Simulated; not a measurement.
# S6Ba2Ag2Er2, PBE: a self-consistent calculation at fixed positions

Program: an electronic-structure code (development build), plane waves with its own PAW datasets. The cell is strained, with displaced atoms. It was generated, and needn't be a real material.

## Input

Lengths are in Å, energies in eV and positions fractional. Keys for the starting density, mixing and convergence are left out.

```yaml
crystal:
  lattice:
    - [-0.102238, 4.084286, 0.039491]
    - [8.547874, -2.262972, -0.346823]
    - [2.220941, -0.131094, -8.248421]
  atoms:
    - { symbol: S, position: [0.497022, 0.998028, 0.502766] }
    - { symbol: S, position: [0.669246, 0.360566, 0.689553] }
    - { symbol: S, position: [0.374939, 0.65714, 0.299222] }
    - { symbol: S, position: [0.996678, 0.001214, 0.007863] }
    - { symbol: S, position: [0.338874, 0.657089, 0.878719] }
    - { symbol: S, position: [0.684045, 0.348025, 0.139458] }
    - { symbol: Ba, position: [0.114, 0.262899, 0.444421] }
    - { symbol: Ba, position: [0.880089, 0.727131, 0.578267] }
    - { symbol: Ag, position: [0.498686, 0.026421, 0.786403] }
    - { symbol: Ag, position: [0.494567, 0.968718, 0.20192] }
    - { symbol: Er, position: [0.172889, 0.331879, 0.920606] }
    - { symbol: Er, position: [0.842597, 0.66834, 0.075548] }
kpoints:
  mp_grid: { grid: [5, 3, 3], shift: [0.5, 0.0, 0.5] }
magnetization:
  spin_polarized: false
scf:
  occupations: { method: fermi_dirac }
  lower_state_search: "off"
hamiltonian:
  pseudopotentials: { kind: paw }
  xc: pbe
basis:
  ecutwfc: 420
```

## Result

- Free energy: -56682.3150 eV per cell, -4723.5262 eV per atom (its zero depends on the PAW datasets)
- Energy extrapolated to zero smearing: -56681.7172 eV per cell
- Valence electrons: 138
- k-points at the start of the run: 23
- Spin: not polarised

Electrons near each atom are the smooth valence density's integral over a sphere (radii in Å: S 1.32, Ba 1.40, Ag 1.40, Er 1.40). The spheres may overlap, only waves up to 11 Å⁻¹ are summed, and the values aren't ionic charges.

| Atom | Electrons |
|---|---|
| S 1 | 5.44 |
| S 2 | 5.37 |
| S 3 | 5.36 |
| S 4 | 5.38 |
| S 5 | 5.44 |
| S 6 | 5.38 |
| Ba 7 | 7.41 |
| Ba 8 | 7.42 |
| Ag 9 | 17.97 |
| Ag 10 | 18.01 |
| Er 11 | 19.97 |
| Er 12 | 20.04 |

Long-wave Fourier components of the smooth valence density, as the integral over the cell of the density times exp(-iG·r), in electrons:

| h k l | d, Å | Re | Im |
|---|---|---|---|
| 0 0 1 | 8.156 | 33.9 | 1.12 |
| 0 1 0 | 8.114 | 11.3 | 0.98 |
| 0 1 1 | 6.856 | 8.81 | 1.26 |
| 0 1 -1 | 5.053 | -24.9 | 1.60 |
| 0 1 2 | 4.173 | 1.04 | -2.17 |
| 0 2 1 | 4.156 | -4.11 | 0.68 |
| 0 0 2 | 4.078 | 1.71 | -3.37 |
| 0 2 0 | 4.057 | 2.87 | 0.61 |
| 1 -1 0 | 3.999 | -12.2 | -0.61 |
| 1 0 0 | 3.916 | -13.1 | -0.39 |
| 1 -1 -1 | 3.724 | 11.1 | -0.69 |
| 1 0 1 | 3.609 | 16.3 | -1.01 |
| 1 -1 1 | 3.470 | 3.68 | 0.29 |
| 1 0 -1 | 3.456 | -2.47 | -0.95 |

This state isn't known to be the ground state. Spin polarisation was switched off, and a magnetic state may lie much lower.
